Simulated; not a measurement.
# S8CuFeCr4, r2SCAN: a self-consistent calculation at fixed positions

Program: an electronic-structure code (development build), plane waves with its own PAW datasets. The cell is a crystal's, with a point defect. It was generated, and needn't be a real material.

## Input

Lengths are in Å, energies in eV and positions fractional. Keys for the starting density, mixing and convergence are left out.

```yaml
crystal:
  lattice:
    - [0.019005, 5.025397, 5.043734]
    - [5.078677, 0.016715, 5.046024]
    - [5.062166, 5.011175, 0.033227]
  atoms:
    - { symbol: S, position: [0.607638, 0.615003, 0.61994] }
    - { symbol: S, position: [0.159989, 0.615532, 0.615774] }
    - { symbol: Cu, position: [0.623216, 0.612585, 0.154771] }
    - { symbol: S, position: [0.613217, 0.160739, 0.619047] }
    - { symbol: S, position: [0.127384, 0.132046, 0.139351] }
    - { symbol: S, position: [0.608917, 0.126514, 0.130831] }
    - { symbol: S, position: [0.12405, 0.141067, 0.608359] }
    - { symbol: S, position: [0.133138, 0.602114, 0.127895] }
    - { symbol: S, position: [0.74818, 0.750115, 0.755458] }
    - { symbol: Fe, position: [0.007455, 0.002919, 0.998399] }
    - { symbol: Cr, position: [0.373932, 0.371133, 0.376132] }
    - { symbol: Cr, position: [0.86896, 0.373352, 0.372223] }
    - { symbol: Cr, position: [0.374575, 0.382636, 0.877355] }
    - { symbol: Cr, position: [0.381443, 0.870025, 0.373858] }
kpoints:
  mp_grid: { grid: [3, 3, 3], shift: [0.5, 0.5, 0.0] }
magnetization:
  spin_polarized: false
scf:
  occupations: { method: gaussian, width: 0.0682 }
  lower_state_search: "off"
hamiltonian:
  pseudopotentials: { kind: paw }
  xc: r2scan
basis:
  ecutwfc: 500
```

## Result

- Free energy: -31892.8627 eV per cell, -2278.0616 eV per atom (its zero depends on the PAW datasets)
- Energy extrapolated to zero smearing: -31892.8402 eV per cell
- Valence electrons: 139
- k-points at the start of the run: 14
- Spin: not polarised

Electrons near each atom are the smooth valence density's integral over a sphere (radii in Å: S 1.32, Cu 1.40, Fe 1.40, Cr 1.40). The spheres may overlap, only waves up to 11 Å⁻¹ are summed, and the values aren't ionic charges.

| Atom | Electrons |
|---|---|
| S 1 | 5.37 |
| S 2 | 5.35 |
| Cu 3 | 18.63 |
| S 4 | 5.36 |
| S 5 | 5.42 |
| S 6 | 5.39 |
| S 7 | 5.39 |
| S 8 | 5.41 |
| S 9 | 5.22 |
| Fe 10 | 15.67 |
| Cr 11 | 13.27 |
| Cr 12 | 13.36 |
| Cr 13 | 13.41 |
| Cr 14 | 13.31 |

Long-wave Fourier components of the smooth valence density, as the integral over the cell of the density times exp(-iG·r), in electrons:

| h k l | d, Å | Re | Im |
|---|---|---|---|
| 1 1 1 | 5.838 | -15.5 | 6.74 |
| 0 1 0 | 5.812 | -15.6 | -6.70 |
| 1 0 0 | 5.809 | -14.8 | -5.77 |
| 0 0 1 | 5.787 | 2.63 | -25.2 |
| 0 1 1 | 5.061 | 11.1 | 12.6 |
| 1 1 0 | 5.028 | 12.4 | -13.6 |
| 1 0 1 | 5.010 | 13.8 | 12.0 |
| 1 2 1 | 3.579 | 28.2 | -2.60 |
| 1 1 2 | 3.561 | 4.07 | 4.72 |
| 2 1 1 | 3.560 | 28.2 | -5.03 |
| 1 -1 0 | 3.560 | 28.2 | 0.30 |
| 1 0 -1 | 3.554 | 3.68 | -3.11 |
| 0 1 -1 | 3.538 | 3.98 | -2.67 |
| 1 2 2 | 3.055 | 32.0 | 4.04 |

This state isn't known to be the ground state. Spin polarisation was switched off, and a magnetic state may lie much lower.
